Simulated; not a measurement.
# Nd2F2S2, PBE with spin-orbit coupling: a self-consistent calculation at fixed positions

Program: an electronic-structure code (development build), plane waves with its own PAW datasets. The cell matches entry 1525878 of the Crystallography Open Database, at 0.988 times its volume per atom.

## Input

Lengths are in Å, energies in eV and positions fractional. Keys for the starting density, mixing and convergence are left out.

```yaml
crystal:
  lattice:
    - [3.912413, 0.0, 0.0]
    - [0.0, 3.912413, 0.0]
    - [0.0, 0.0, 6.878548]
  atoms:
    - { symbol: Nd, position: [0.25, 0.25, 0.2303], spin: 3, spin_axis: [-0.77431, -0.44814, 0.44679] }
    - { symbol: Nd, position: [0.75, 0.75, 0.7697], spin: 3, spin_axis: [-0.77431, -0.44814, 0.44679] }
    - { symbol: F, position: [0.75, 0.25, 0.0] }
    - { symbol: F, position: [0.25, 0.75, 0.0] }
    - { symbol: S, position: [0.25, 0.25, 0.6478] }
    - { symbol: S, position: [0.75, 0.75, 0.3522] }
kpoints:
  mp_grid: { grid: [5, 5, 3], shift: [0.0, 0.0, 0.0] }
magnetization:
  noncollinear: true
  spin_orbit: true
scf:
  occupations: { method: fermi_dirac, width: 0.0979 }
hamiltonian:
  pseudopotentials: { kind: paw_fr }
  xc: pbe
basis:
  ecutwfc: 420
```

## Result

- Free energy: -18109.3000 eV per cell, -3018.2167 eV per atom (its zero depends on the PAW datasets)
- Energy extrapolated to zero smearing: -18109.2625 eV per cell
- Valence electrons: 54
- k-points at the start of the run: 38
- Spin: spinor wavefunctions
- Total spin moment of the cell: about (-4.3, -3.9, -0.2) μB

Electrons near each atom are the smooth valence density's integral over a sphere (radii in Å: Nd 1.40, F 0.96, S 1.32). The spheres may overlap, only waves up to 11 Å⁻¹ are summed, and the values aren't ionic charges. The spin moments are the program's own, under a smooth weight round each atom that overlaps its neighbours', so an atom can show some of a neighbour's spin and they needn't add up to the total.

| Atom | Electrons | Spin moment (x, y, z), μB |
|---|---|---|
| Nd 1 | 11.44 | -2.03, -1.84, -0.10 |
| Nd 2 | 11.44 | -2.03, -1.84, -0.10 |
| F 3 | 6.72 | -0.03, -0.02, 0.00 |
| F 4 | 6.72 | -0.03, -0.02, 0.00 |
| S 5 | 5.42 | 0.04, 0.04, 0.00 |
| S 6 | 5.42 | 0.04, 0.04, 0.00 |

Long-wave Fourier components of the smooth valence density, as its integral over the cell times exp(-iG·r), in electrons:

| h k l | d, Å | Re | Im |
|---|---|---|---|
| 0 0 1 | 6.878 | 9.99 | 0.00 |
| 0 0 2 | 3.439 | -5.05 | 0.00 |
| 0 1 1 | 3.401 | -9.71 | 0.00 |
| 0 1 -1 | 3.401 | 9.71 | 0.00 |
| 1 0 1 | 3.401 | -9.71 | 0.00 |
| 1 0 -1 | 3.401 | 9.71 | 0.00 |
| 1 1 0 | 2.767 | -5.91 | 0.00 |
| 1 -1 0 | 2.767 | 5.91 | 0.00 |
| 0 1 2 | 2.583 | -6.37 | 0.00 |
| 0 1 -2 | 2.583 | 6.37 | 0.00 |
| 1 0 2 | 2.583 | -6.37 | 0.00 |
| 1 0 -2 | 2.583 | 6.37 | 0.00 |
| 1 1 1 | 2.567 | 11.0 | 0.00 |
| 1 1 -1 | 2.567 | 11.0 | 0.00 |

This state isn't known to be the ground state. An open f shell has many self-consistent states, and a run often ends in a higher one.
